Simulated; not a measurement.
# Rh4Se2, PBE: a self-consistent calculation at fixed positions

Program: an electronic-structure code (development build), plane waves with its own PAW datasets. The cell is a known structure type with other elements put in, at an estimated volume. It was generated, and needn't be a real material.

## Input

Lengths are in Å, energies in eV and positions fractional. Keys for the starting density, mixing and convergence are left out.

```yaml
crystal:
  lattice:
    - [0.0, 3.82157537, 3.82157537]
    - [3.82157537, 0.0, 3.82157537]
    - [3.82157537, 3.82157537, 0.0]
  atoms:
    - { symbol: Rh, position: [0.625, 0.625, 0.625], spin: 1, spin_axis: [-0.94192, -0.26913, 0.20091] }
    - { symbol: Rh, position: [0.125, 0.625, 0.625], spin: 1, spin_axis: [0.23485, 0.96603, 0.10781] }
    - { symbol: Rh, position: [0.625, 0.625, 0.125], spin: 1, spin_axis: [-0.65333, 0.75565, -0.04629] }
    - { symbol: Rh, position: [0.625, 0.125, 0.625], spin: 1, spin_axis: [-0.82754, -0.55594, -0.07812] }
    - { symbol: Se, position: [0.0, 0.0, 0.0] }
    - { symbol: Se, position: [0.25, 0.25, 0.25] }
kpoints:
  mp_grid: { grid: [4, 4, 4], shift: [0.0, 0.0, 0.0] }
magnetization:
  noncollinear: true
  spin_orbit: false
scf:
  occupations: { method: fermi_dirac, width: 0.1491 }
hamiltonian:
  pseudopotentials: { kind: paw }
  xc: pbe
basis:
  ecutwfc: 420
```

## Result

- Free energy: -36545.8935 eV per cell, -6090.9822 eV per atom (its zero depends on the PAW datasets)
- Energy extrapolated to zero smearing: -36545.4931 eV per cell
- Valence electrons: 100
- k-points at the start of the run: 36
- Spin: spinor wavefunctions, with every site's spin moment under 0.01 μB

Electrons near each atom are the smooth valence density's integral over a sphere (radii in Å: Rh 1.40, Se 1.40). The spheres may overlap, only waves up to 11 Å⁻¹ are summed, and the values aren't ionic charges.

| Atom | Electrons |
|---|---|
| Rh 1 | 16.05 |
| Rh 2 | 16.05 |
| Rh 3 | 16.05 |
| Rh 4 | 16.05 |
| Se 5 | 14.61 |
| Se 6 | 14.61 |

Long-wave Fourier components of the smooth valence density, as its integral over the cell times exp(-iG·r), in electrons:

| h k l | d, Å | Re | Im |
|---|---|---|---|
| 0 0 1 | 4.413 | -6.07 | 6.07 |
| 0 1 0 | 4.413 | -6.07 | 6.07 |
| 1 0 0 | 4.413 | -6.07 | 6.07 |
| 1 1 1 | 4.413 | -6.07 | -6.07 |
| 0 1 -1 | 2.702 | 20.0 | 0.00 |
| 1 0 -1 | 2.702 | 20.0 | 0.00 |
| 1 1 2 | 2.702 | 20.0 | 0.00 |
| 1 2 1 | 2.702 | 20.0 | 0.00 |
| 1 -1 0 | 2.702 | 20.0 | 0.00 |
| 2 1 1 | 2.702 | 20.0 | 0.00 |
| 1 1 -1 | 2.304 | 20.3 | -20.3 |
| 1 2 0 | 2.304 | 20.3 | 20.3 |
| 1 2 2 | 2.304 | 20.3 | -20.3 |
| 2 1 0 | 2.304 | 20.3 | 20.3 |

This state isn't known to be the ground state.
